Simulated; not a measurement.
# Ir7Sn14, a composed functional: a self-consistent calculation at fixed positions

Program: an electronic-structure code (development build), plane waves with its own PAW datasets. The cell is a slab in vacuum. It was generated, and needn't be a real material.

## Input

Lengths are in Å, energies in eV and positions fractional. Keys for the starting density, mixing and convergence are left out.

```yaml
crystal:
  lattice:
    - [4.535363, 0.0, 0.0]
    - [2.145091, 3.91664, 0.0]
    - [0.0, 0.0, 40.29055945]
  atoms:
    - { symbol: Ir, position: [0.769982, 0.843742, 0.23515478] }
    - { symbol: Ir, position: [0.511207, 0.437698, 0.31987112] }
    - { symbol: Ir, position: [0.155616, 0.082347, 0.4109788] }
    - { symbol: Ir, position: [0.894801, 0.624737, 0.50053483] }
    - { symbol: Ir, position: [0.552055, 0.313729, 0.59275256] }
    - { symbol: Ir, position: [0.225637, 0.952767, 0.67745086] }
    - { symbol: Ir, position: [0.882276, 0.551486, 0.76766415] }
    - { symbol: Sn, position: [0.125949, 0.156828, 0.21096754] }
    - { symbol: Sn, position: [0.816966, 0.77792, 0.29867979] }
    - { symbol: Sn, position: [0.48084, 0.44445, 0.39174895] }
    - { symbol: Sn, position: [0.221806, 0.01156, 0.4768923] }
    - { symbol: Sn, position: [0.848299, 0.629484, 0.56691743] }
    - { symbol: Sn, position: [0.566168, 0.27423, 0.65636263] }
    - { symbol: Sn, position: [0.156307, 0.969896, 0.75000915] }
    - { symbol: Sn, position: [0.500572, 0.465343, 0.26029913] }
    - { symbol: Sn, position: [0.132873, 0.117598, 0.34399736] }
    - { symbol: Sn, position: [0.832921, 0.715056, 0.43483613] }
    - { symbol: Sn, position: [0.516995, 0.340645, 0.52276575] }
    - { symbol: Sn, position: [0.226417, 0.963633, 0.60726645] }
    - { symbol: Sn, position: [0.886228, 0.611223, 0.70023938] }
    - { symbol: Sn, position: [0.592652, 0.164989, 0.78903247] }
kpoints:
  mp_grid: { grid: [5, 5, 1], shift: [0.0, 0.0, 0.0] }
magnetization:
  spin_polarized: false
scf:
  occupations: { method: fermi_dirac }
  lower_state_search: "off"
hamiltonian:
  pseudopotentials: { kind: paw }
  xc: { exchange: r2scan, correlation: pbesol }
efield:
  axis: 3
  dipole_correction: true
basis:
  ecutwfc: 500
```

## Result

- Free energy: -168403.5265 eV per cell, -8019.2155 eV per atom (its zero depends on the PAW datasets)
- Energy extrapolated to zero smearing: -168403.3744 eV per cell
- Valence electrons: 315
- k-points at the start of the run: 13
- Spin: not polarised

Electrons near each atom are the smooth valence density's integral over a sphere (radii in Å: Ir 1.40, Sn 1.40). The spheres may overlap, only waves up to 11 Å⁻¹ are summed, and the values aren't ionic charges.

| Atom | Electrons |
|---|---|
| Ir 1 | 16.11 |
| Ir 2 | 16.32 |
| Ir 3 | 16.24 |
| Ir 4 | 16.23 |
| Ir 5 | 16.30 |
| Ir 6 | 16.12 |
| Ir 7 | 16.22 |
| Sn 8 | 12.15 |
| Sn 9 | 12.43 |
| Sn 10 | 12.33 |
| Sn 11 | 12.37 |
| Sn 12 | 12.37 |
| Sn 13 | 12.38 |
| Sn 14 | 12.47 |
| Sn 15 | 12.52 |
| Sn 16 | 12.31 |
| Sn 17 | 12.37 |
| Sn 18 | 12.33 |
| Sn 19 | 12.38 |
| Sn 20 | 12.28 |
| Sn 21 | 12.31 |

Long-wave Fourier components of the smooth valence density, as its integral over the cell times exp(-iG·r), in electrons:

| h k l | d, Å | Re | Im |
|---|---|---|---|
| 0 0 1 | 40.291 | -150 | 0.30 |
| 0 0 2 | 20.145 | -56.9 | 1.33 |
| 0 0 3 | 13.430 | 21.8 | 1.13 |
| 0 0 4 | 10.073 | 44.0 | -3.81 |
| 0 0 5 | 8.058 | 12.5 | -3.06 |
| 0 0 6 | 6.715 | -26.4 | 9.55 |
| 0 0 7 | 5.756 | -23.0 | -1.56 |
| 0 0 8 | 5.036 | 0.28 | -7.70 |
| 0 0 9 | 4.477 | 29.7 | 1.31 |
| 0 0 10 | 4.029 | 35.1 | 6.86 |
| 1 0 0 | 3.978 | 2.80 | 10.1 |
| 1 0 1 | 3.959 | 3.84 | 10.7 |
| 1 0 -1 | 3.959 | 1.31 | -3.53 |
| 0 1 0 | 3.917 | -1.02 | -6.33 |

This state isn't known to be the ground state.
